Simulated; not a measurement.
# Mo6Pt2, a composed functional: a self-consistent calculation at fixed positions

Program: an electronic-structure code (development build), plane waves with its own PAW datasets. The cell is disordered. It was generated, and needn't be a real material.

## Input

Lengths are in Å, energies in eV and positions fractional. Keys for the starting density, mixing and convergence are left out.

```yaml
crystal:
  lattice:
    - [5.448591, -0.42152, -0.204436]
    - [-0.213304, 5.276761, 0.825056]
    - [0.225555, 0.863535, 4.614703]
  atoms:
    - { symbol: Mo, position: [0.556922, 0.757356, 0.344887] }
    - { symbol: Mo, position: [0.008034, 0.978666, 0.377525] }
    - { symbol: Mo, position: [0.797433, 0.397828, 0.7057] }
    - { symbol: Mo, position: [0.433464, 0.020054, 0.800779] }
    - { symbol: Mo, position: [0.204211, 0.543126, 0.924806] }
    - { symbol: Mo, position: [0.54481, 0.267984, 0.213771] }
    - { symbol: Pt, position: [0.830512, 0.779371, 0.90793] }
    - { symbol: Pt, position: [0.206537, 0.385092, 0.483557] }
kpoints:
  mp_grid: { grid: [4, 4, 4], shift: [0.5, 0.5, 0.0] }
magnetization:
  spin_polarized: false
scf:
  occupations: { method: gaussian, width: 0.2498 }
  lower_state_search: "off"
hamiltonian:
  pseudopotentials: { kind: paw }
  xc: { exchange: r2scan, correlation: pbesol }
basis:
  ecutwfc: 500
```

## Result

- Free energy: -54943.4484 eV per cell, -6867.9311 eV per atom (its zero depends on the PAW datasets)
- Energy extrapolated to zero smearing: -54943.3183 eV per cell
- Valence electrons: 120
- k-points at the start of the run: 32
- Spin: not polarised

Electrons near each atom are the smooth valence density's integral over a sphere (radii in Å: Mo 1.40, Pt 1.40). The spheres may overlap, only waves up to 11 Å⁻¹ are summed, and the values aren't ionic charges.

| Atom | Electrons |
|---|---|
| Mo 1 | 13.07 |
| Mo 2 | 12.66 |
| Mo 3 | 13.06 |
| Mo 4 | 13.02 |
| Mo 5 | 13.08 |
| Mo 6 | 13.04 |
| Pt 7 | 17.46 |
| Pt 8 | 17.78 |

Long-wave Fourier components of the smooth valence density, as its integral over the cell times exp(-iG·r), in electrons:

| h k l | d, Å | Re | Im |
|---|---|---|---|
| 1 0 0 | 5.424 | -2.72 | 0.64 |
| 0 1 0 | 5.002 | -6.72 | 1.25 |
| 0 0 1 | 4.432 | -3.49 | 4.89 |
| 0 1 1 | 4.055 | -1.64 | 8.42 |
| 1 -1 0 | 3.937 | 7.87 | 3.09 |
| 1 0 1 | 3.501 | -6.25 | 16.8 |
| 1 1 0 | 3.463 | -16.7 | 13.3 |
| 1 0 -1 | 3.367 | 0.33 | 0.87 |
| 1 -1 -1 | 3.358 | -14.4 | 4.04 |
| 1 1 1 | 3.148 | -0.24 | -0.66 |
| 0 1 -1 | 2.876 | 3.78 | 16.3 |
| 2 0 0 | 2.712 | -2.59 | -0.41 |
| 1 -1 1 | 2.652 | -1.10 | -23.1 |
| 0 2 1 | 2.576 | -5.04 | -0.24 |

This state isn't known to be the ground state.
